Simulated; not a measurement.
# HgY, r2SCAN: a self-consistent calculation at fixed positions

Program: an electronic-structure code (development build), plane waves with its own PAW datasets. The cell is a known structure type with other elements put in, at an estimated volume. It was generated, and needn't be a real material.

## Input

Lengths are in Å, energies in eV and positions fractional. Keys for the starting density, mixing and convergence are left out.

```yaml
crystal:
  lattice:
    - [3.656384, 0.0, 0.0]
    - [0.0, 3.656384, 0.0]
    - [0.0, 0.0, 3.656384]
  atoms:
    - { symbol: Hg, position: [0.0, 0.0, 0.0] }
    - { symbol: "Y", position: [0.5, 0.5, 0.5] }
kpoints:
  mp_grid: { grid: [5, 5, 5], shift: [0.5, 0.5, 0.5] }
magnetization:
  spin_polarized: false
scf:
  occupations: { method: fermi_dirac }
  lower_state_search: "off"
hamiltonian:
  pseudopotentials: { kind: paw }
  xc: r2scan
basis:
  ecutwfc: 500
```

## Result

- Free energy: -17688.7803 eV per cell, -8844.3901 eV per atom (its zero depends on the PAW datasets)
- Energy extrapolated to zero smearing: -17688.7582 eV per cell
- Valence electrons: 31
- k-points at the start of the run: 10
- Spin: not polarised

Electrons near each atom are the smooth valence density's integral over a sphere (radii in Å: Hg 1.40, Y 1.40). The spheres may overlap, only waves up to 11 Å⁻¹ are summed, and the values aren't ionic charges.

| Atom | Electrons |
|---|---|
| Hg 1 | 18.75 |
| Y 2 | 8.80 |

Long-wave Fourier components of the smooth valence density, as its integral over the cell times exp(-iG·r), in electrons:

| h k l | d, Å | Re | Im |
|---|---|---|---|
| 0 0 1 | 3.656 | 8.13 | 0.00 |
| 0 1 0 | 3.656 | 8.13 | 0.00 |
| 1 0 0 | 3.656 | 8.13 | 0.00 |
| 0 1 1 | 2.586 | 15.1 | 0.00 |
| 0 1 -1 | 2.586 | 15.1 | 0.00 |
| 1 0 1 | 2.586 | 15.1 | 0.00 |
| 1 0 -1 | 2.586 | 15.1 | 0.00 |
| 1 1 0 | 2.586 | 15.1 | 0.00 |
| 1 -1 0 | 2.586 | 15.1 | 0.00 |
| 1 1 1 | 2.111 | 5.06 | 0.00 |
| 1 1 -1 | 2.111 | 5.06 | 0.00 |
| 1 -1 1 | 2.111 | 5.06 | 0.00 |
| 1 -1 -1 | 2.111 | 5.06 | 0.00 |
| 0 0 2 | 1.828 | 8.91 | 0.00 |

This state isn't known to be the ground state.
